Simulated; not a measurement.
# Ti, a composed functional: a self-consistent calculation at fixed positions

Program: an electronic-structure code (development build), plane waves with its own PAW datasets. The cell is a known structure type with other elements put in, at an estimated volume. It was generated, and needn't be a real material.

## Input

Lengths are in Å, energies in eV and positions fractional. Keys for the starting density, mixing and convergence are left out.

```yaml
crystal:
  lattice:
    - [-1.547628, 1.547628, 1.547628]
    - [1.547628, -1.547628, 1.547628]
    - [1.547628, 1.547628, -1.547628]
  atoms:
    - { symbol: Ti, position: [0.0, 0.0, 0.0] }
kpoints:
  mp_grid: { grid: [8, 8, 8], shift: [0.5, 0.5, 0.5] }
magnetization:
  spin_polarized: false
scf:
  occupations: { method: fermi_dirac }
  lower_state_search: "off"
hamiltonian:
  pseudopotentials: { kind: paw }
  xc: { exchange: b88, correlation: lda }
basis:
  ecutwfc: 420
```

## Result

- Free energy: -2527.8778 eV per cell, -2527.8778 eV per atom (its zero depends on the PAW datasets)
- Energy extrapolated to zero smearing: -2527.8502 eV per cell
- Valence electrons: 12
- k-points at the start of the run: 26
- Spin: not polarised

Electrons near each atom are the smooth valence density's integral over a sphere (radii in Å: Ti 1.40). The spheres may overlap, only waves up to 11 Å⁻¹ are summed, and the values aren't ionic charges.

| Atom | Electrons |
|---|---|
| Ti 1 | 11.31 |

Long-wave Fourier components of the smooth valence density, as its integral over the cell times exp(-iG·r), in electrons:

| h k l | d, Å | Re | Im |
|---|---|---|---|
| 0 0 1 | 2.189 | 5.43 | 0.00 |
| 0 1 0 | 2.189 | 5.43 | 0.00 |
| 0 1 -1 | 2.189 | 5.43 | 0.00 |
| 1 0 0 | 2.189 | 5.43 | 0.00 |
| 1 0 -1 | 2.189 | 5.43 | 0.00 |
| 1 -1 0 | 2.189 | 5.43 | 0.00 |
| 1 -1 -1 | 1.548 | 3.26 | 0.00 |
| 1 1 -1 | 1.548 | 3.26 | 0.00 |
| 1 -1 1 | 1.548 | 3.26 | 0.00 |
| 2 -1 -1 | 1.264 | 1.93 | 0.00 |
| 0 1 1 | 1.264 | 1.93 | 0.00 |
| 0 1 -2 | 1.264 | 1.93 | 0.00 |
| 1 0 -2 | 1.264 | 1.93 | 0.00 |
| 1 1 -2 | 1.264 | 1.93 | 0.00 |

This state isn't known to be the ground state.
